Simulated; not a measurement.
# HgBr2I4, PBE with spin-orbit coupling: a self-consistent calculation at fixed positions

Program: an electronic-structure code (development build), plane waves with its own PAW datasets. The cell is a known structure type with other elements put in, then strained and with its atoms displaced. It was generated, and needn't be a real material.

## Input

Lengths are in Å, energies in eV and positions fractional. Keys for the starting density, mixing and convergence are left out.

```yaml
crystal:
  lattice:
    - [0.169367, 6.594336, -0.029594]
    - [6.617647, 0.169367, -0.081726]
    - [3.475227, 3.411443, -6.826029]
  atoms:
    - { symbol: Hg, position: [0.002578, 0.988725, 0.011877] }
    - { symbol: Br, position: [0.48035, 0.487933, 0.022006] }
    - { symbol: I, position: [0.366548, 0.380315, 0.741136] }
    - { symbol: I, position: [0.598888, 0.107943, 0.251444] }
    - { symbol: I, position: [0.881319, 0.881372, 0.714559] }
    - { symbol: I, position: [0.114384, 0.636983, 0.261942] }
    - { symbol: Br, position: [0.762748, 0.258519, 0.503633] }
kpoints:
  mp_grid: { grid: [3, 3, 3], shift: [0.5, 0.5, 0.5] }
magnetization:
  noncollinear: true
  spin_orbit: true
scf:
  occupations: { method: gaussian, width: 0.1602 }
hamiltonian:
  pseudopotentials: { kind: paw_fr }
  xc: pbe
basis:
  ecutwfc: 420
```

## Result

- Free energy: -49482.2770 eV per cell, -7068.8967 eV per atom (its zero depends on the PAW datasets)
- Energy extrapolated to zero smearing: -49482.2357 eV per cell
- Valence electrons: 102
- k-points at the start of the run: 14
- Spin: spinor wavefunctions, with every site's spin moment under 0.01 μB

Electrons near each atom are the smooth valence density's integral over a sphere (radii in Å: Hg 1.40, Br 1.40, I 1.40). The spheres may overlap, only waves up to 11 Å⁻¹ are summed, and the values aren't ionic charges.

| Atom | Electrons |
|---|---|
| Hg 1 | 18.50 |
| Br 2 | 6.00 |
| I 3 | 15.01 |
| I 4 | 15.01 |
| I 5 | 14.98 |
| I 6 | 15.05 |
| Br 7 | 6.03 |

Long-wave Fourier components of the smooth valence density, as its integral over the cell times exp(-iG·r), in electrons:

| h k l | d, Å | Re | Im |
|---|---|---|---|
| 0 0 1 | 6.769 | 12.5 | -2.34 |
| 0 1 1 | 5.997 | 13.4 | 1.28 |
| 1 0 1 | 5.942 | 8.81 | -6.28 |
| 1 0 0 | 5.905 | 12.4 | 2.41 |
| 0 1 0 | 5.884 | 13.5 | -2.88 |
| 1 1 1 | 4.790 | 15.9 | 0.13 |
| 1 -1 0 | 4.551 | 16.0 | -2.50 |
| 1 1 2 | 3.953 | 30.2 | -50.0 |
| 1 1 0 | 3.868 | 20.3 | 49.0 |
| 1 -1 -1 | 3.796 | 23.6 | -46.7 |
| 0 1 2 | 3.769 | 10.8 | -8.58 |
| 1 -1 1 | 3.757 | 16.5 | 44.3 |
| 1 0 2 | 3.737 | 15.3 | 2.57 |
| 1 0 -1 | 3.709 | 8.23 | -5.94 |

This state isn't known to be the ground state.
